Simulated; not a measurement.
# Sb2Mo2, a composed functional: a self-consistent calculation at fixed positions

Program: an electronic-structure code (development build), plane waves with its own PAW datasets. The cell is a known structure type with other elements put in, at an estimated volume. It was generated, and needn't be a real material.

## Input

Lengths are in Å, energies in eV and positions fractional. Keys for the starting density, mixing and convergence are left out.

```yaml
crystal:
  lattice:
    - [2.13456781, 3.69717425, 0.0]
    - [-2.13456781, 3.69717425, 0.0]
    - [0.0, 0.0, 5.99539581]
  atoms:
    - { symbol: Sb, position: [0.3333, 0.3334, 0.25] }
    - { symbol: Sb, position: [0.6666, 0.6667, 0.75] }
    - { symbol: Mo, position: [0.0, 0.0, 0.0] }
    - { symbol: Mo, position: [0.0, 0.0, 0.5] }
kpoints:
  mp_grid: { grid: [5, 5, 3], shift: [0.0, 0.0, 0.5] }
magnetization:
  spin_polarized: false
scf:
  occupations: { method: methfessel_paxton, width: 0.0701 }
  lower_state_search: "off"
hamiltonian:
  pseudopotentials: { kind: paw }
  xc: { exchange: rpw86, correlation: pbe }
basis:
  ecutwfc: 420
```

## Result

- Free energy: -23061.7322 eV per cell, -5765.4330 eV per atom (its zero depends on the PAW datasets)
- Energy extrapolated to zero smearing: -23061.7329 eV per cell
- Valence electrons: 58
- k-points at the start of the run: 18
- Spin: not polarised

Electrons near each atom are the smooth valence density's integral over a sphere (radii in Å: Sb 1.40, Mo 1.40). The spheres may overlap, only waves up to 11 Å⁻¹ are summed, and the values aren't ionic charges.

| Atom | Electrons |
|---|---|
| Sb 1 | 13.20 |
| Sb 2 | 13.20 |
| Mo 3 | 12.47 |
| Mo 4 | 12.47 |

Long-wave Fourier components of the smooth valence density, as its integral over the cell times exp(-iG·r), in electrons:

| h k l | d, Å | Re | Im |
|---|---|---|---|
| 1 0 0 | 3.697 | 8.22 | 0.00 |
| 0 1 0 | 3.697 | 8.22 | 0.00 |
| 1 1 0 | 3.697 | 8.23 | 0.00 |
| 1 0 1 | 3.147 | -15.9 | -0.01 |
| 1 0 -1 | 3.147 | 15.9 | 0.01 |
| 0 1 1 | 3.147 | -15.9 | 0.01 |
| 0 1 -1 | 3.147 | 15.9 | -0.01 |
| 1 1 1 | 3.147 | 15.9 | 0.00 |
| 1 1 -1 | 3.147 | -15.9 | 0.00 |
| 0 0 2 | 2.998 | -2.46 | 0.00 |
| 0 1 2 | 2.329 | 18.1 | 0.00 |
| 0 1 -2 | 2.329 | 18.1 | 0.00 |
| 1 0 2 | 2.329 | 18.1 | 0.00 |
| 1 0 -2 | 2.329 | 18.1 | 0.00 |

This state isn't known to be the ground state.
